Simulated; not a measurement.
# HBr, PBE: a self-consistent calculation at fixed positions

Program: an electronic-structure code (development build), plane waves with its own PAW datasets. The cell is a known structure type with other elements put in, then strained and with its atoms displaced. It was generated, and needn't be a real material.

## Input

Lengths are in Å, energies in eV and positions fractional. Keys for the starting density, mixing and convergence are left out.

```yaml
crystal:
  lattice:
    - [0.058427, 2.837939, 2.787996]
    - [2.954087, -0.032574, 2.878996]
    - [2.944163, 2.919016, -0.02265]
  atoms:
    - { symbol: H, position: [0.0086, 0.992225, 0.942812] }
    - { symbol: Br, position: [0.524666, 0.48897, 0.446272] }
kpoints:
  mp_grid: { grid: [6, 5, 5], shift: [0.0, 0.5, 0.0] }
magnetization:
  spin_polarized: false
scf:
  occupations: { method: fermi_dirac }
  lower_state_search: "off"
hamiltonian:
  pseudopotentials: { kind: paw }
  xc: pbe
basis:
  ecutwfc: 420
```

## Result

- Free energy: -2796.6331 eV per cell, -1398.3166 eV per atom (its zero depends on the PAW datasets)
- Energy extrapolated to zero smearing: -2796.6199 eV per cell
- Valence electrons: 8
- k-points at the start of the run: 76
- Spin: not polarised

Electrons near each atom are the smooth valence density's integral over a sphere (radii in Å: H 0.66, Br 1.40). The spheres may overlap, only waves up to 11 Å⁻¹ are summed, and the values aren't ionic charges.

| Atom | Electrons |
|---|---|
| H 1 | 0.33 |
| Br 2 | 5.77 |

Long-wave Fourier components of the smooth valence density, as its integral over the cell times exp(-iG·r), in electrons:

| h k l | d, Å | Re | Im |
|---|---|---|---|
| 0 1 0 | 3.384 | -2.87 | -0.21 |
| 0 0 1 | 3.368 | -2.70 | -0.93 |
| 1 1 1 | 3.332 | -2.74 | -0.64 |
| 1 0 0 | 3.243 | -2.64 | 0.47 |
| 0 1 1 | 2.919 | 2.81 | 1.21 |
| 1 0 1 | 2.893 | 2.95 | 0.60 |
| 1 1 0 | 2.842 | 2.91 | -0.21 |
| 1 1 2 | 2.073 | 0.94 | 0.67 |
| 0 1 -1 | 2.069 | 1.11 | -0.32 |
| 1 2 1 | 2.062 | 1.07 | 0.38 |
| 1 -1 0 | 2.037 | 1.05 | -0.20 |
| 1 0 -1 | 2.012 | 0.91 | -0.46 |
| 2 1 1 | 1.988 | 0.95 | 0.15 |
| 1 2 2 | 1.768 | -0.11 | -0.05 |

This state isn't known to be the ground state.
